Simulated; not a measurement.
# Mo6Sn2, PBE: a self-consistent calculation at fixed positions

Program: an electronic-structure code (development build), plane waves with its own PAW datasets. The cell is a slab in vacuum. It was generated, and needn't be a real material.

## Input

Lengths are in Å, energies in eV and positions fractional. Keys for the starting density, mixing and convergence are left out.

```yaml
crystal:
  lattice:
    - [7.311515, 0.0, 0.0]
    - [0.04083, 5.14945, 0.0]
    - [0.0, 0.0, 12.403013]
  atoms:
    - { symbol: Mo, position: [0.587863, 0.031469, 0.187678] }
    - { symbol: Mo, position: [0.96042, 0.770602, 0.232318] }
    - { symbol: Mo, position: [0.828284, 0.01434, 0.028035] }
    - { symbol: Mo, position: [0.937516, 0.231421, 0.263194] }
    - { symbol: Mo, position: [0.058963, 0.469275, 0.036304] }
    - { symbol: Mo, position: [0.325057, 0.503372, 0.183034] }
    - { symbol: Sn, position: [0.207675, 0.014427, 0.107706] }
    - { symbol: Sn, position: [0.694635, 0.515419, 0.120592] }
kpoints:
  mp_grid: { grid: [3, 4, 1], shift: [0.5, 0.0, 0.0] }
magnetization:
  spin_polarized: false
scf:
  occupations: { method: fermi_dirac }
  lower_state_search: "off"
hamiltonian:
  pseudopotentials: { kind: paw }
  xc: pbe
basis:
  ecutwfc: 420
```

## Result

- Free energy: -41770.8854 eV per cell, -5221.3607 eV per atom (its zero depends on the PAW datasets)
- Energy extrapolated to zero smearing: -41770.6785 eV per cell
- Valence electrons: 112
- k-points at the start of the run: 7
- Spin: not polarised

Electrons near each atom are the smooth valence density's integral over a sphere (radii in Å: Mo 1.40, Sn 1.40). The spheres may overlap, only waves up to 11 Å⁻¹ are summed, and the values aren't ionic charges.

| Atom | Electrons |
|---|---|
| Mo 1 | 12.44 |
| Mo 2 | 12.70 |
| Mo 3 | 12.41 |
| Mo 4 | 12.56 |
| Mo 5 | 12.46 |
| Mo 6 | 12.40 |
| Sn 7 | 12.43 |
| Sn 8 | 12.47 |

Long-wave Fourier components of the smooth valence density, as its integral over the cell times exp(-iG·r), in electrons:

| h k l | d, Å | Re | Im |
|---|---|---|---|
| 0 0 1 | 12.403 | 57.6 | -74.6 |
| 1 0 0 | 7.311 | 23.8 | 9.38 |
| 1 0 1 | 6.298 | 15.2 | -7.63 |
| 1 0 -1 | 6.298 | 5.26 | 14.3 |
| 0 0 2 | 6.202 | -14.7 | -51.7 |
| 0 1 0 | 5.149 | 2.70 | -5.04 |
| 0 1 1 | 4.756 | -1.82 | -3.22 |
| 0 1 -1 | 4.756 | 2.79 | -0.30 |
| 1 0 2 | 4.729 | 2.22 | 3.27 |
| 1 0 -2 | 4.729 | 5.38 | -4.53 |
| 1 1 0 | 4.226 | 1.20 | 7.07 |
| 1 -1 0 | 4.194 | -0.49 | 8.40 |
| 0 0 3 | 4.134 | -14.6 | -2.71 |
| 1 1 1 | 4.000 | 2.20 | -0.14 |

This state isn't known to be the ground state.
